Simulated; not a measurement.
# Bi4La2Au2, r2SCAN: a self-consistent calculation at fixed positions

Program: an electronic-structure code (development build), plane waves with its own PAW datasets. The cell is strained, with displaced atoms. It was generated, and needn't be a real material.

## Input

Lengths are in Å, energies in eV and positions fractional. Keys for the starting density, mixing and convergence are left out.

```yaml
crystal:
  lattice:
    - [4.564232, 0.070027, -0.011256]
    - [0.070027, 4.505353, -0.035655]
    - [-0.024192, -0.076632, 9.501791]
  atoms:
    - { symbol: Bi, position: [0.264306, 0.223091, 0.815193] }
    - { symbol: Bi, position: [0.760475, 0.7746, 0.167983] }
    - { symbol: La, position: [0.730161, 0.783807, 0.75288] }
    - { symbol: La, position: [0.268942, 0.222952, 0.230182] }
    - { symbol: Bi, position: [0.736186, 0.239932, 0.519693] }
    - { symbol: Bi, position: [0.247834, 0.739763, 0.476643] }
    - { symbol: Au, position: [0.726869, 0.273536, 0.003655] }
    - { symbol: Au, position: [0.222835, 0.758107, 0.010736] }
kpoints:
  mp_grid: { grid: [4, 4, 2], shift: [0.0, 0.0, 0.5] }
magnetization:
  spin_polarized: false
scf:
  occupations: { method: fermi_dirac }
  lower_state_search: "off"
hamiltonian:
  pseudopotentials: { kind: paw }
  xc: r2scan
basis:
  ecutwfc: 500
```

## Result

- Free energy: -88504.0146 eV per cell, -11063.0018 eV per atom (its zero depends on the PAW datasets)
- Energy extrapolated to zero smearing: -88503.9674 eV per cell
- Valence electrons: 120
- k-points at the start of the run: 16
- Spin: not polarised

Electrons near each atom are the smooth valence density's integral over a sphere (radii in Å: Bi 1.40, La 1.40, Au 1.40). The spheres may overlap, only waves up to 11 Å⁻¹ are summed, and the values aren't ionic charges.

| Atom | Electrons |
|---|---|
| Bi 1 | 13.08 |
| Bi 2 | 13.17 |
| La 3 | 8.34 |
| La 4 | 8.35 |
| Bi 5 | 12.99 |
| Bi 6 | 12.97 |
| Au 7 | 18.09 |
| Au 8 | 18.11 |

Long-wave Fourier components of the smooth valence density, as its integral over the cell times exp(-iG·r), in electrons:

| h k l | d, Å | Re | Im |
|---|---|---|---|
| 0 0 1 | 9.501 | 22.2 | -1.21 |
| 0 0 2 | 4.750 | 25.3 | -5.22 |
| 1 0 0 | 4.563 | -2.37 | 0.02 |
| 0 1 0 | 4.503 | 4.68 | 0.10 |
| 1 0 -1 | 4.120 | -2.00 | 2.14 |
| 1 0 1 | 4.106 | 3.94 | -1.32 |
| 0 1 -1 | 4.095 | -9.56 | -0.21 |
| 0 1 1 | 4.045 | 10.0 | 1.11 |
| 1 0 -2 | 3.298 | -14.9 | 2.47 |
| 0 1 -2 | 3.294 | -13.5 | 1.80 |
| 1 0 2 | 3.283 | 17.0 | 0.62 |
| 1 1 0 | 3.256 | 16.2 | 4.82 |
| 0 1 2 | 3.243 | 4.10 | 0.66 |
| 0 0 3 | 3.167 | -9.15 | -6.81 |

This state isn't known to be the ground state.
